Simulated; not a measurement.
# LiSi3Ni, a composed functional: a self-consistent calculation at fixed positions

Program: an electronic-structure code (development build), plane waves with its own PAW datasets. The cell is a known structure type with other elements put in, at an estimated volume. It was generated, and needn't be a real material.

## Input

Lengths are in Å, energies in eV and positions fractional. Keys for the starting density, mixing and convergence are left out.

```yaml
crystal:
  lattice:
    - [0.0, 4.082815, 0.0]
    - [4.082815, 0.0, 0.0]
    - [2.041407, 2.041407, -5.190229]
  atoms:
    - { symbol: Li, position: [0.626, 0.626, 0.748] }
    - { symbol: Si, position: [0.752, 0.252, 0.496] }
    - { symbol: Si, position: [0.252, 0.752, 0.496] }
    - { symbol: Ni, position: [0.0, 0.0, 0.0] }
    - { symbol: Si, position: [0.391, 0.391, 0.218] }
kpoints:
  mp_grid: { grid: [5, 5, 4], shift: [0.0, 0.0, 0.0] }
magnetization:
  spin_polarized: false
scf:
  occupations: { method: tetrahedron }
  lower_state_search: "off"
hamiltonian:
  pseudopotentials: { kind: paw }
  xc: { exchange: r2scan, correlation: pbe }
basis:
  ecutwfc: 500
```

## Result

- Free energy: -7962.8045 eV per cell, -1592.5609 eV per atom (its zero depends on the PAW datasets)
- Valence electrons: 33
- k-points at the start of the run: 33
- Spin: not polarised

Electrons near each atom are the smooth valence density's integral over a sphere (radii in Å: Li 1.40, Si 1.40, Ni 1.38). The spheres may overlap, only waves up to 11 Å⁻¹ are summed, and the values aren't ionic charges.

| Atom | Electrons |
|---|---|
| Li 1 | 3.27 |
| Si 2 | 3.18 |
| Si 3 | 3.18 |
| Ni 4 | 16.94 |
| Si 5 | 3.33 |

Long-wave Fourier components of the smooth valence density, as its integral over the cell times exp(-iG·r), in electrons:

| h k l | d, Å | Re | Im |
|---|---|---|---|
| 0 0 1 | 5.190 | 11.6 | -0.18 |
| 0 1 0 | 3.800 | 12.0 | 0.41 |
| 0 1 1 | 3.800 | 12.0 | -0.41 |
| 1 0 0 | 3.800 | 12.0 | 0.41 |
| 1 0 1 | 3.800 | 12.0 | -0.41 |
| 1 -1 0 | 2.887 | 14.3 | 0.00 |
| 1 1 1 | 2.887 | 14.3 | 0.00 |
| 0 1 2 | 2.640 | 14.3 | -0.63 |
| 0 1 -1 | 2.640 | 14.3 | 0.63 |
| 1 0 2 | 2.640 | 14.3 | -0.63 |
| 1 0 -1 | 2.640 | 14.3 | 0.63 |
| 0 0 2 | 2.595 | 11.5 | -0.21 |
| 1 1 0 | 2.523 | 13.5 | -1.20 |
| 1 1 2 | 2.523 | 13.5 | 1.20 |

This state isn't known to be the ground state.
